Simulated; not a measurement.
# BaYCo2Se5, PBE: a self-consistent calculation at fixed positions

Program: an electronic-structure code (development build), plane waves with its own PAW datasets. The cell is a known structure type with other elements put in, then strained and with its atoms displaced. It was generated, and needn't be a real material.

## Input

Lengths are in Å, energies in eV and positions fractional. Keys for the starting density, mixing and convergence are left out.

```yaml
crystal:
  lattice:
    - [4.834562, -0.003205, 0.001362]
    - [-0.003205, 4.83989, -0.017775]
    - [0.002624, -0.034261, 9.355649]
  atoms:
    - { symbol: Ba, position: [0.002854, 0.99973, 0.998152] }
    - { symbol: "Y", position: [0.999283, 0.995771, 0.50129] }
    - { symbol: Co, position: [0.496536, 0.498403, 0.248189] }
    - { symbol: Co, position: [0.496653, 0.510631, 0.739894] }
    - { symbol: Se, position: [0.487614, 0.502542, 0.001424] }
    - { symbol: Se, position: [0.990909, 0.501753, 0.313026] }
    - { symbol: Se, position: [0.493376, 0.005536, 0.311474] }
    - { symbol: Se, position: [0.983005, 0.500592, 0.687679] }
    - { symbol: Se, position: [0.49846, 0.008609, 0.68888] }
kpoints:
  mp_grid: { grid: [4, 4, 2], shift: [0.5, 0.0, 0.0] }
magnetization:
  spin_polarized: false
scf:
  occupations: { method: fermi_dirac }
  lower_state_search: "off"
hamiltonian:
  pseudopotentials: { kind: paw }
  xc: pbe
basis:
  ecutwfc: 420
```

## Result

- Free energy: -47404.0155 eV per cell, -5267.1128 eV per atom (its zero depends on the PAW datasets)
- Energy extrapolated to zero smearing: -47403.8719 eV per cell
- Valence electrons: 135
- k-points at the start of the run: 16
- Spin: not polarised

Electrons near each atom are the smooth valence density's integral over a sphere (radii in Å: Ba 1.40, Y 1.40, Co 1.39, Se 1.40). The spheres may overlap, only waves up to 11 Å⁻¹ are summed, and the values aren't ionic charges.

| Atom | Electrons |
|---|---|
| Ba 1 | 7.29 |
| Y 2 | 8.72 |
| Co 3 | 16.58 |
| Co 4 | 16.55 |
| Se 5 | 15.10 |
| Se 6 | 15.06 |
| Se 7 | 15.05 |
| Se 8 | 15.08 |
| Se 9 | 15.08 |

Long-wave Fourier components of the smooth valence density, as its integral over the cell times exp(-iG·r), in electrons:

| h k l | d, Å | Re | Im |
|---|---|---|---|
| 0 0 1 | 9.355 | -10.0 | 0.05 |
| 0 1 0 | 4.840 | -29.5 | 0.28 |
| 1 0 0 | 4.835 | -29.5 | -0.24 |
| 0 0 2 | 4.678 | -40.7 | -2.31 |
| 0 1 -1 | 4.312 | -13.1 | 0.05 |
| 1 0 1 | 4.296 | -15.2 | -1.50 |
| 1 0 -1 | 4.294 | -13.2 | -1.93 |
| 0 1 1 | 4.286 | -14.6 | 0.61 |
| 1 -1 0 | 3.423 | 1.44 | -1.57 |
| 1 1 0 | 3.418 | 1.42 | -0.67 |
| 0 1 -2 | 3.376 | 24.5 | -1.94 |
| 1 0 2 | 3.363 | 25.6 | 0.95 |
| 1 0 -2 | 3.361 | 24.4 | -3.59 |
| 0 1 2 | 3.351 | 24.2 | 2.39 |

This state isn't known to be the ground state.
